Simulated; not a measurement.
# F6VHf, r2SCAN: a self-consistent calculation at fixed positions

Program: an electronic-structure code (development build), plane waves with its own PAW datasets. The cell is a slab in vacuum. It was generated, and needn't be a real material.

## Input

Lengths are in Å, energies in eV and positions fractional. Keys for the starting density, mixing and convergence are left out.

```yaml
crystal:
  lattice:
    - [5.675898, 0.0, 0.0]
    - [-2.8612, 4.967487, 0.0]
    - [0.0, 0.0, 20.4391614]
  atoms:
    - { symbol: F, position: [0.510738, 0.925261, 0.58264395] }
    - { symbol: F, position: [0.888153, 0.621641, 0.47436821] }
    - { symbol: F, position: [0.347134, 0.094386, 0.47410944] }
    - { symbol: F, position: [0.039915, 0.48202, 0.58413167] }
    - { symbol: F, position: [0.036393, 0.952233, 0.58356777] }
    - { symbol: F, position: [0.374084, 0.645282, 0.47291337] }
    - { symbol: V, position: [0.546795, 0.480812, 0.41586833] }
    - { symbol: Hf, position: [0.177219, 0.78539, 0.53089318] }
kpoints:
  mp_grid: { grid: [4, 4, 1], shift: [0.0, 0.5, 0.0] }
magnetization:
  spin_polarized: false
scf:
  occupations: { method: fermi_dirac }
  lower_state_search: "off"
hamiltonian:
  pseudopotentials: { kind: paw }
  xc: r2scan
efield:
  axis: 3
  dipole_correction: true
  amplitude: 0.215
basis:
  ecutwfc: 500
```

## Result

- Free energy: -23510.4183 eV per cell, -2938.8023 eV per atom (its zero depends on the PAW datasets)
- Energy extrapolated to zero smearing: -23510.2803 eV per cell
- Valence electrons: 81
- k-points at the start of the run: 8
- Spin: not polarised

Electrons near each atom are the smooth valence density's integral over a sphere (radii in Å: F 0.96, V 1.40, Hf 1.40). The spheres may overlap, only waves up to 11 Å⁻¹ are summed, and the values aren't ionic charges.

| Atom | Electrons |
|---|---|
| F 1 | 6.70 |
| F 2 | 6.86 |
| F 3 | 6.79 |
| F 4 | 6.77 |
| F 5 | 6.77 |
| F 6 | 6.75 |
| V 7 | 11.64 |
| Hf 8 | 25.39 |

Long-wave Fourier components of the smooth valence density, as its integral over the cell times exp(-iG·r), in electrons:

| h k l | d, Å | Re | Im |
|---|---|---|---|
| 0 0 1 | 20.439 | -75.0 | 5.82 |
| 0 0 2 | 10.220 | 58.7 | -10.3 |
| 0 0 3 | 6.813 | -37.1 | 12.3 |
| 0 0 4 | 5.110 | 15.8 | -11.3 |
| 0 1 0 | 4.968 | -3.32 | 30.0 |
| 1 -1 0 | 4.938 | -14.8 | -21.9 |
| 1 0 0 | 4.918 | 2.28 | -24.6 |
| 0 1 1 | 4.827 | -3.01 | -19.5 |
| 0 1 -1 | 4.827 | 8.19 | -38.3 |
| 1 -1 1 | 4.800 | 13.2 | 10.4 |
| 1 -1 -1 | 4.800 | 16.7 | 31.9 |
| 1 0 1 | 4.782 | 2.91 | 34.6 |
| 1 0 -1 | 4.782 | -8.26 | 13.6 |
| 0 1 2 | 4.468 | 9.43 | 9.60 |

This state isn't known to be the ground state.
